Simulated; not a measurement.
# NaBiRb2Cl6, a composed functional: a self-consistent calculation at fixed positions

Program: an electronic-structure code (development build), plane waves with its own PAW datasets. The cell is a known structure type with other elements put in, at an estimated volume. It was generated, and needn't be a real material.

## Input

Lengths are in Å, energies in eV and positions fractional. Keys for the starting density, mixing and convergence are left out.

```yaml
crystal:
  lattice:
    - [0.0, 5.516129, 5.516129]
    - [5.516129, 0.0, 5.516129]
    - [5.516129, 5.516129, 0.0]
  atoms:
    - { symbol: Na, position: [0.0, 0.0, 0.0] }
    - { symbol: Bi, position: [0.5, 0.5, 0.5] }
    - { symbol: Rb, position: [0.25, 0.25, 0.25] }
    - { symbol: Rb, position: [0.75, 0.75, 0.75] }
    - { symbol: Cl, position: [0.7477, 0.2523, 0.2523] }
    - { symbol: Cl, position: [0.2523, 0.7477, 0.2523] }
    - { symbol: Cl, position: [0.2523, 0.7477, 0.7477] }
    - { symbol: Cl, position: [0.7477, 0.2523, 0.7477] }
    - { symbol: Cl, position: [0.2523, 0.2523, 0.7477] }
    - { symbol: Cl, position: [0.7477, 0.7477, 0.2523] }
kpoints:
  mp_grid: { grid: [2, 2, 2], shift: [0, 0, 0] }
magnetization:
  spin_polarized: false
scf:
  occupations: { method: fermi_dirac }
hamiltonian:
  pseudopotentials: { kind: paw }
  xc:
    exchange: pbe
    correlation: pbe
    exx: { coeff: 0.354, omega: 0.205 }
basis:
  ecutwfc: 420
```

## Result

The hybrid ran on the mesh above. Its free energy and density were then corrected to a 3×3×3 mesh, by adding the change that a PBE run showed between the two meshes.

- Free energy: -26928.9852 eV per cell, -2692.8985 eV per atom (its zero depends on the PAW datasets)
- Valence electrons: 84
- k-points at the start of the run: 3
- Spin: not polarised

Electrons near each atom are the smooth valence density's integral over a sphere (radii in Å: Na 1.40, Bi 1.40, Rb 1.40, Cl 1.28). The spheres may overlap, only waves up to 11 Å⁻¹ are summed, and the values aren't ionic charges.

| Atom | Electrons |
|---|---|
| Na 1 | 8.24 |
| Bi 2 | 12.46 |
| Rb 3 | 7.42 |
| Rb 4 | 7.42 |
| Cl 5 | 6.23 |
| Cl 6 | 6.23 |
| Cl 7 | 6.23 |
| Cl 8 | 6.23 |
| Cl 9 | 6.23 |
| Cl 10 | 6.23 |

Long-wave Fourier components of the smooth valence density, as its integral over the cell times exp(-iG·r), in electrons:

| h k l | d, Å | Re | Im |
|---|---|---|---|
| 0 0 1 | 6.370 | -4.82 | 0.00 |
| 0 1 0 | 6.370 | -4.82 | 0.00 |
| 1 0 0 | 6.370 | -4.82 | 0.00 |
| 1 1 1 | 6.370 | -4.82 | 0.00 |
| 0 1 1 | 5.516 | 17.8 | 0.00 |
| 1 0 1 | 5.516 | 17.8 | 0.00 |
| 1 1 0 | 5.516 | 17.8 | 0.00 |
| 0 1 -1 | 3.901 | 18.2 | 0.00 |
| 1 0 -1 | 3.901 | 18.2 | 0.00 |
| 1 1 2 | 3.901 | 18.2 | 0.00 |
| 1 -1 0 | 3.901 | 18.2 | 0.00 |
| 1 2 1 | 3.901 | 18.2 | 0.00 |
| 2 1 1 | 3.901 | 18.2 | 0.00 |
| 0 1 2 | 3.326 | -1.57 | 0.00 |

This state isn't known to be the ground state.
